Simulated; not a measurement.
# Th2TeN2, PBE: a self-consistent calculation at fixed positions

Program: an electronic-structure code (development build), plane waves with its own PAW datasets. The cell matches entry 2106252 of the Crystallography Open Database, at 1.042 times its volume per atom.

## Input

Lengths are in Å, energies in eV and positions fractional. Keys for the starting density, mixing and convergence are left out.

```yaml
crystal:
  lattice:
    - [0.0, 4.14981, 0.0]
    - [4.14981, 0.0, 0.0]
    - [2.074905, 2.074905, -6.595866]
  atoms:
    - { symbol: Th, position: [0.344, 0.344, 0.312] }
    - { symbol: Th, position: [0.656, 0.656, 0.688] }
    - { symbol: Te, position: [0.0, 0.0, 0.0] }
    - { symbol: "N", position: [0.25, 0.75, 0.5] }
    - { symbol: "N", position: [0.75, 0.25, 0.5] }
kpoints:
  mp_grid: { grid: [5, 5, 3], shift: [0.5, 0.5, 0.5] }
magnetization:
  spin_polarized: false
scf:
  occupations: { method: fermi_dirac }
  lower_state_search: "off"
hamiltonian:
  pseudopotentials: { kind: paw }
  xc: pbe
basis:
  ecutwfc: 420
```

## Result

- Free energy: -34224.0019 eV per cell, -6844.8004 eV per atom (its zero depends on the PAW datasets)
- Energy extrapolated to zero smearing: -34224.0018 eV per cell
- Valence electrons: 50
- k-points at the start of the run: 24
- Spin: not polarised

Electrons near each atom are the smooth valence density's integral over a sphere (radii in Å: Th 1.40, Te 1.40, N 1.02). The spheres may overlap, only waves up to 11 Å⁻¹ are summed, and the values aren't ionic charges.

| Atom | Electrons |
|---|---|
| Th 1 | 8.60 |
| Th 2 | 8.60 |
| Te 3 | 14.18 |
| N 4 | 4.89 |
| N 5 | 4.89 |

Long-wave Fourier components of the smooth valence density, as its integral over the cell times exp(-iG·r), in electrons:

| h k l | d, Å | Re | Im |
|---|---|---|---|
| 0 0 1 | 6.596 | -2.45 | 0.00 |
| 0 1 0 | 3.959 | 4.97 | 0.00 |
| 0 1 1 | 3.959 | 4.97 | 0.00 |
| 1 0 0 | 3.959 | 4.97 | 0.00 |
| 1 0 1 | 3.959 | 4.97 | 0.00 |
| 0 0 2 | 3.298 | 11.3 | 0.00 |
| 0 1 2 | 3.018 | 17.2 | 0.00 |
| 0 1 -1 | 3.018 | 17.2 | 0.00 |
| 1 0 2 | 3.018 | 17.2 | 0.00 |
| 1 0 -1 | 3.018 | 17.2 | 0.00 |
| 1 1 1 | 2.934 | 9.62 | 0.00 |
| 1 -1 0 | 2.934 | 9.62 | 0.00 |
| 1 1 0 | 2.681 | 12.5 | 0.00 |
| 1 1 2 | 2.681 | 12.5 | 0.00 |

This state isn't known to be the ground state.
